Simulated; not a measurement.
# Ag2Sm2, a composed functional: a self-consistent calculation at fixed positions

Program: an electronic-structure code (development build), plane waves with its own PAW datasets. The cell is a slab in vacuum. It was generated, and needn't be a real material.

## Input

Lengths are in Å, energies in eV and positions fractional. Keys for the starting density, mixing and convergence are left out.

```yaml
crystal:
  lattice:
    - [3.607483, 0.0, 0.0]
    - [-0.001223, 3.625376, 0.0]
    - [0.0, 0.0, 22.48085043]
  atoms:
    - { symbol: Ag, position: [0.063162, 0.000378, 0.37809958] }
    - { symbol: Ag, position: [0.994155, 0.017383, 0.53155949] }
    - { symbol: Sm, position: [0.425928, 0.618204, 0.46080194] }
    - { symbol: Sm, position: [0.429038, 0.454945, 0.62190043] }
kpoints:
  mp_grid: { grid: [5, 5, 1], shift: [0.5, 0.0, 0.0] }
magnetization:
  spin_polarized: false
scf:
  occupations: { method: fermi_dirac }
  lower_state_search: "off"
hamiltonian:
  pseudopotentials: { kind: paw }
  xc: { exchange: pbe, correlation: lda }
efield:
  axis: 3
  dipole_correction: true
basis:
  ecutwfc: 420
```

## Result

- Free energy: -31909.8151 eV per cell, -7977.4538 eV per atom (its zero depends on the PAW datasets)
- Energy extrapolated to zero smearing: -31909.4239 eV per cell
- Valence electrons: 70
- k-points at the start of the run: 13
- Spin: not polarised

Electrons near each atom are the smooth valence density's integral over a sphere (radii in Å: Ag 1.40, Sm 1.40). The spheres may overlap, only waves up to 11 Å⁻¹ are summed, and the values aren't ionic charges.

| Atom | Electrons |
|---|---|
| Ag 1 | 18.06 |
| Ag 2 | 18.27 |
| Sm 3 | 13.88 |
| Sm 4 | 13.73 |

Long-wave Fourier components of the smooth valence density, as its integral over the cell times exp(-iG·r), in electrons:

| h k l | d, Å | Re | Im |
|---|---|---|---|
| 0 0 1 | 22.481 | -58.7 | -2.28 |
| 0 0 2 | 11.240 | 31.6 | 3.31 |
| 0 0 3 | 7.494 | -4.03 | -2.19 |
| 0 0 4 | 5.620 | -10.7 | -0.92 |
| 0 0 5 | 4.496 | 8.76 | 4.59 |
| 0 0 6 | 3.747 | 3.35 | -6.99 |
| 0 1 0 | 3.625 | 11.2 | 2.52 |
| 1 0 0 | 3.607 | 9.17 | -13.9 |
| 0 1 1 | 3.579 | -5.98 | -14.9 |
| 0 1 -1 | 3.579 | -13.7 | 8.75 |
| 1 0 1 | 3.562 | -10.0 | 0.71 |
| 1 0 -1 | 3.562 | -5.99 | 21.2 |
| 0 1 2 | 3.450 | 0.10 | 18.8 |
| 0 1 -2 | 3.450 | 12.9 | -10.1 |

A later search on this cell and these settings reached a state 1.3 meV per atom lower, so the state above isn't the ground state.
